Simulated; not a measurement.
# Sn2Al2Sr3, a composed functional: a self-consistent calculation at fixed positions

Program: an electronic-structure code (development build), plane waves with its own PAW datasets. The cell matches entry 7222228 of the Crystallography Open Database, at 0.979 times its volume per atom.

## Input

Lengths are in Å, energies in eV and positions fractional. Keys for the starting density, mixing and convergence are left out.

```yaml
crystal:
  lattice:
    - [0.0, 0.0, 4.908741]
    - [4.433157, 0.0, 0.0]
    - [2.216579, 9.826915, -2.454371]
  atoms:
    - { symbol: Sn, position: [0.3584, 0.6416, 0.7168] }
    - { symbol: Sn, position: [0.6416, 0.3584, 0.2832] }
    - { symbol: Al, position: [0.4351, 0.0649, 0.8702] }
    - { symbol: Al, position: [0.5649, 0.9351, 0.1298] }
    - { symbol: Sr, position: [0.0, 0.5, 0.0] }
    - { symbol: Sr, position: [0.1832, 0.8168, 0.3664] }
    - { symbol: Sr, position: [0.8168, 0.1832, 0.6336] }
kpoints:
  mp_grid: { grid: [4, 4, 2], shift: [0.0, 0.5, 0.5] }
magnetization:
  spin_polarized: false
scf:
  occupations: { method: fermi_dirac }
  lower_state_search: "off"
hamiltonian:
  pseudopotentials: { kind: paw }
  xc: { exchange: r2scan, correlation: pbesol }
basis:
  ecutwfc: 500
```

## Result

- Free energy: -23870.7059 eV per cell, -3410.1008 eV per atom (its zero depends on the PAW datasets)
- Energy extrapolated to zero smearing: -23870.6799 eV per cell
- Valence electrons: 64
- k-points at the start of the run: 16
- Spin: not polarised

Electrons near each atom are the smooth valence density's integral over a sphere (radii in Å: Sn 1.40, Al 1.40, Sr 1.40). The spheres may overlap, only waves up to 11 Å⁻¹ are summed, and the values aren't ionic charges.

| Atom | Electrons |
|---|---|
| Sn 1 | 12.43 |
| Sn 2 | 12.43 |
| Al 3 | 2.10 |
| Al 4 | 2.10 |
| Sr 5 | 7.99 |
| Sr 6 | 8.02 |
| Sr 7 | 8.02 |

Long-wave Fourier components of the smooth valence density, as its integral over the cell times exp(-iG·r), in electrons:

| h k l | d, Å | Re | Im |
|---|---|---|---|
| 0 0 1 | 9.827 | -4.90 | 0.00 |
| 0 0 2 | 4.913 | -15.3 | 0.00 |
| 1 0 0 | 4.762 | -4.36 | 0.00 |
| 1 0 -1 | 4.762 | -4.36 | 0.00 |
| 0 1 0 | 4.324 | -11.9 | 0.00 |
| 0 1 1 | 4.324 | -11.9 | 0.00 |
| 1 0 -2 | 3.928 | 11.7 | 0.00 |
| 1 0 1 | 3.928 | 11.7 | 0.00 |
| 0 1 2 | 3.671 | 1.66 | 0.00 |
| 0 1 -1 | 3.671 | 1.67 | 0.00 |
| 1 1 0 | 3.290 | 21.4 | 0.00 |
| 1 -1 -1 | 3.290 | 21.4 | 0.00 |
| 0 0 3 | 3.276 | 22.9 | 0.00 |
| 1 1 1 | 3.120 | -15.7 | 0.00 |

This state isn't known to be the ground state.
